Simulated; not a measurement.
# Cd2Ge2Li4S8, r2SCAN: a self-consistent calculation at fixed positions

Program: an electronic-structure code (development build), plane waves with its own PAW datasets. The cell is strained, with displaced atoms. It was generated, and needn't be a real material.

## Input

Lengths are in Å, energies in eV and positions fractional. Keys for the starting density, mixing and convergence are left out.

```yaml
crystal:
  lattice:
    - [7.707716, 0.144766, -0.01342]
    - [0.128159, 6.797923, -0.066604]
    - [-0.011046, -0.061927, 6.356067]
  atoms:
    - { symbol: Cd, position: [0.005611, 0.847593, 0.387762] }
    - { symbol: Cd, position: [0.527184, 0.148149, 0.874781] }
    - { symbol: Ge, position: [0.49666, 0.809655, 0.352837] }
    - { symbol: Ge, position: [0.007116, 0.178668, 0.896834] }
    - { symbol: Li, position: [0.778138, 0.680346, 0.857672] }
    - { symbol: Li, position: [0.770051, 0.311112, 0.402438] }
    - { symbol: Li, position: [0.232019, 0.702825, 0.897052] }
    - { symbol: Li, position: [0.257085, 0.35471, 0.368302] }
    - { symbol: S, position: [0.003774, 0.865545, 0.745359] }
    - { symbol: S, position: [0.493592, 0.14555, 0.303776] }
    - { symbol: S, position: [0.707372, 0.660898, 0.256637] }
    - { symbol: S, position: [0.758061, 0.291425, 0.731321] }
    - { symbol: S, position: [0.260264, 0.648987, 0.24978] }
    - { symbol: S, position: [0.23459, 0.317065, 0.768267] }
    - { symbol: S, position: [0.499582, 0.816743, 0.718149] }
    - { symbol: S, position: [0.989067, 0.17032, 0.190468] }
kpoints:
  mp_grid: { grid: [3, 3, 3], shift: [0.5, 0.5, 0.5] }
magnetization:
  spin_polarized: false
scf:
  occupations: { method: cold, width: 0.1419 }
  lower_state_search: "off"
hamiltonian:
  pseudopotentials: { kind: paw }
  xc: r2scan
basis:
  ecutwfc: 500
```

## Result

- Free energy: -33221.7059 eV per cell, -2076.3566 eV per atom (its zero depends on the PAW datasets)
- Energy extrapolated to zero smearing: -33221.7059 eV per cell
- Valence electrons: 128
- k-points at the start of the run: 14
- Spin: not polarised

Electrons near each atom are the smooth valence density's integral over a sphere (radii in Å: Cd 1.40, Ge 1.40, Li 1.40, S 1.32). The spheres may overlap, only waves up to 11 Å⁻¹ are summed, and the values aren't ionic charges.

| Atom | Electrons |
|---|---|
| Cd 1 | 18.83 |
| Cd 2 | 18.85 |
| Ge 3 | 13.48 |
| Ge 4 | 13.76 |
| Li 5 | 2.73 |
| Li 6 | 3.12 |
| Li 7 | 2.95 |
| Li 8 | 3.03 |
| S 9 | 5.55 |
| S 10 | 5.34 |
| S 11 | 5.61 |
| S 12 | 5.54 |
| S 13 | 5.47 |
| S 14 | 5.40 |
| S 15 | 5.41 |
| S 16 | 5.82 |

Long-wave Fourier components of the smooth valence density, as the integral over the cell of the density times exp(-iG·r), in electrons:

| h k l | d, Å | Re | Im |
|---|---|---|---|
| 1 0 0 | 7.704 | 0.09 | 1.43 |
| 0 1 0 | 6.793 | 29.0 | -0.20 |
| 0 0 1 | 6.355 | 0.05 | -0.50 |
| 1 1 0 | 5.193 | 4.89 | 5.47 |
| 1 -1 0 | 5.003 | -2.01 | -0.72 |
| 1 0 -1 | 4.909 | -0.90 | 3.92 |
| 1 0 1 | 4.895 | -6.89 | -3.11 |
| 0 1 -1 | 4.687 | -27.7 | -32.8 |
| 0 1 1 | 4.597 | 29.7 | -26.6 |
| 1 1 -1 | 4.055 | -1.58 | 2.60 |
| 1 1 1 | 3.988 | -9.37 | -7.28 |
| 1 -1 1 | 3.955 | -2.93 | -1.54 |
| 1 -1 -1 | 3.907 | -8.28 | 11.8 |
| 2 0 0 | 3.852 | 43.4 | -7.02 |

This state isn't known to be the ground state.
